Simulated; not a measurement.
# CdNi3NPd6V2, BLYP: a self-consistent calculation at fixed positions

Program: an electronic-structure code (development build), plane waves with its own PAW datasets. The cell is a stack of two films. It was generated, and needn't be a real material.

## Input

Lengths are in Å, energies in eV and positions fractional. Keys for the starting density, mixing and convergence are left out.

```yaml
crystal:
  lattice:
    - [3.849334, 0.009248, 0.005389]
    - [-0.009248, -3.827252, -0.012145]
    - [0.017602, 0.039667, 12.599931]
  atoms:
    - { symbol: Cd, position: [0.453887, 0.583109, 0.06464] }
    - { symbol: Ni, position: [0.974045, 0.043553, 0.06462], spin: 2.0 }
    - { symbol: Ni, position: [0.942852, 0.590356, 0.238801], spin: 2.0 }
    - { symbol: Ni, position: [0.475845, 0.047253, 0.231997], spin: 2.0 }
    - { symbol: "N", position: [0.96735, 0.070934, 0.227927] }
    - { symbol: Pd, position: [0.679203, 0.701239, 0.573456], spin: 1.0 }
    - { symbol: Pd, position: [0.211137, 0.161339, 0.883353], spin: 1.0 }
    - { symbol: Pd, position: [0.179529, 0.666385, 0.422283], spin: 1.0 }
    - { symbol: Pd, position: [0.660829, 0.178339, 0.7322], spin: -1.0 }
    - { symbol: Pd, position: [0.698038, 0.171094, 0.409363], spin: -1.0 }
    - { symbol: Pd, position: [0.183246, 0.703842, 0.723401], spin: -1.0 }
    - { symbol: V, position: [0.183906, 0.182913, 0.577112], spin: -2.0 }
    - { symbol: V, position: [0.654188, 0.676962, 0.89334], spin: -2.0 }
kpoints:
  mp_grid: { grid: [5, 5, 2], shift: [0.0, 0.5, 0.5] }
magnetization:
  spin_polarized: true
scf:
  occupations: { method: gaussian, width: 0.0127 }
hamiltonian:
  pseudopotentials: { kind: paw }
  xc: blyp
basis:
  ecutwfc: 420
```

## Result

- Free energy: -73962.2084 eV per cell, -5689.4006 eV per atom (its zero depends on the PAW datasets)
- Energy extrapolated to zero smearing: -73962.2080 eV per cell
- Valence electrons: 213
- k-points at the start of the run: 25
- Spin: collinear

Electrons near each atom are the smooth valence density's integral over a sphere (radii in Å: Cd 1.40, Ni 1.38, N 1.02, Pd 1.40, V 1.40). The spheres may overlap, only waves up to 11 Å⁻¹ are summed, and the values aren't ionic charges. The spin moments are the program's own, from other spheres that don't overlap.

| Atom | Electrons | Spin moment, μB |
|---|---|---|
| Cd 1 | 19.03 | -0.03 |
| Ni 2 | 17.64 | -0.09 |
| Ni 3 | 18.01 | 0.04 |
| Ni 4 | 18.01 | 0.12 |
| N 5 | 4.92 | 0.02 |
| Pd 6 | 17.49 | -0.02 |
| Pd 7 | 17.49 | 0.00 |
| Pd 8 | 17.40 | -0.02 |
| Pd 9 | 17.54 | 0.01 |
| Pd 10 | 17.36 | -0.03 |
| Pd 11 | 17.52 | 0.01 |
| V 12 | 12.11 | 0.71 |
| V 13 | 12.17 | -1.39 |

Long-wave Fourier components of the smooth valence density, as its integral over the cell times exp(-iG·r), in electrons:

| h k l | d, Å | Re | Im |
|---|---|---|---|
| 0 0 1 | 12.600 | -1.00 | -4.45 |
| 0 0 2 | 6.300 | -7.93 | -8.46 |
| 0 0 3 | 4.200 | -3.56 | -5.84 |
| 1 0 0 | 3.849 | -1.42 | -0.28 |
| 0 1 0 | 3.827 | 10.7 | 7.58 |
| 1 0 1 | 3.684 | 5.76 | -14.5 |
| 1 0 -1 | 3.679 | -9.04 | -0.45 |
| 0 1 -1 | 3.668 | 2.49 | -1.96 |
| 0 1 1 | 3.655 | 7.50 | -5.14 |
| 1 0 2 | 3.289 | 1.97 | -2.96 |
| 1 0 -2 | 3.281 | -5.21 | -3.13 |
| 0 1 -2 | 3.280 | -17.0 | 4.91 |
| 0 1 2 | 3.262 | 3.31 | 4.29 |
| 0 0 4 | 3.150 | 9.59 | 3.88 |

This state isn't known to be the ground state.
